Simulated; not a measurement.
# Cu2Bi4S7K2, PBE: a self-consistent calculation at fixed positions

Program: an electronic-structure code (development build), plane waves with its own PAW datasets. The cell is a crystal's, with a point defect. It was generated, and needn't be a real material.

## Input

Lengths are in Å, energies in eV and positions fractional. Keys for the starting density, mixing and convergence are left out.

```yaml
crystal:
  lattice:
    - [3.907141, 0.020689, -0.002735]
    - [1.9182, -6.801744, -0.000296]
    - [0.009685, 0.002219, -13.801019]
  atoms:
    - { symbol: Cu, position: [0.15488, 0.707086, 0.518633], spin: 1.0 }
    - { symbol: Cu, position: [0.832923, 0.307846, 0.021217], spin: 1.0 }
    - { symbol: Bi, position: [0.336401, 0.243344, 0.812939] }
    - { symbol: Bi, position: [0.585211, 0.779354, 0.32014] }
    - { symbol: S, position: [0.24146, 0.491937, 0.362091] }
    - { symbol: S, position: [0.747404, 0.525337, 0.871968] }
    - { symbol: S, position: [0.245871, 0.470768, 0.630192] }
    - { symbol: S, position: [0.765657, 0.52981, 0.137444] }
    - { symbol: Bi, position: [0.662747, 0.690273, 0.701272] }
    - { symbol: Bi, position: [0.326389, 0.311903, 0.200284] }
    - { symbol: S, position: [0.974977, 0.971431, 0.76783] }
    - { symbol: S, position: [0.028255, 0.031829, 0.276142] }
    - { symbol: K, position: [0.052127, 0.793424, 0.994073] }
    - { symbol: K, position: [0.883406, 0.247108, 0.497874] }
    - { symbol: S, position: [0.548148, 0.882416, 0.513382] }
kpoints:
  mp_grid: { grid: [5, 3, 2], shift: [0.5, 0.5, 0.5] }
magnetization:
  spin_polarized: true
scf:
  occupations: { method: fermi_dirac, width: 0.0414 }
hamiltonian:
  pseudopotentials: { kind: paw }
  xc: pbe
total_charge: -1
basis:
  ecutwfc: 420
```

## Result

- Free energy: -72222.4578 eV per cell, -4814.8305 eV per atom (its zero depends on the PAW datasets)
- Energy extrapolated to zero smearing: -72222.4387 eV per cell
- Valence electrons: 159
- k-points at the start of the run: 15
- Spin: collinear, with every site's spin moment under 0.01 μB

Electrons near each atom are the smooth valence density's integral over a sphere (radii in Å: Cu 1.40, Bi 1.40, S 1.32, K 1.40). The spheres may overlap, only waves up to 11 Å⁻¹ are summed, and the values aren't ionic charges.

| Atom | Electrons |
|---|---|
| Cu 1 | 18.83 |
| Cu 2 | 18.42 |
| Bi 3 | 12.71 |
| Bi 4 | 12.77 |
| S 5 | 5.41 |
| S 6 | 5.38 |
| S 7 | 5.48 |
| S 8 | 5.50 |
| Bi 9 | 12.80 |
| Bi 10 | 12.86 |
| S 11 | 5.32 |
| S 12 | 5.39 |
| K 13 | 7.85 |
| K 14 | 7.90 |
| S 15 | 5.44 |

Long-wave Fourier components of the smooth valence density, as its integral over the cell times exp(-iG·r), in electrons:

| h k l | d, Å | Re | Im |
|---|---|---|---|
| 0 0 1 | 13.801 | -6.55 | 0.33 |
| 0 0 2 | 6.901 | 4.94 | -1.87 |
| 0 1 0 | 6.812 | -22.0 | 3.89 |
| 0 1 -1 | 6.109 | 1.09 | -36.5 |
| 0 1 1 | 6.107 | -10.0 | -37.1 |
| 0 1 -2 | 4.848 | -5.15 | -7.34 |
| 0 1 2 | 4.847 | -7.53 | 15.1 |
| 0 0 3 | 4.600 | -3.43 | 0.12 |
| 0 1 -3 | 3.813 | 5.80 | 10.8 |
| 0 1 3 | 3.812 | -6.90 | 12.2 |
| 1 0 0 | 3.766 | 8.58 | 0.01 |
| 1 1 0 | 3.745 | 1.88 | -4.01 |
| 1 0 1 | 3.635 | 3.53 | 20.7 |
| 1 0 -1 | 3.632 | 6.51 | 17.1 |

This state isn't known to be the ground state.
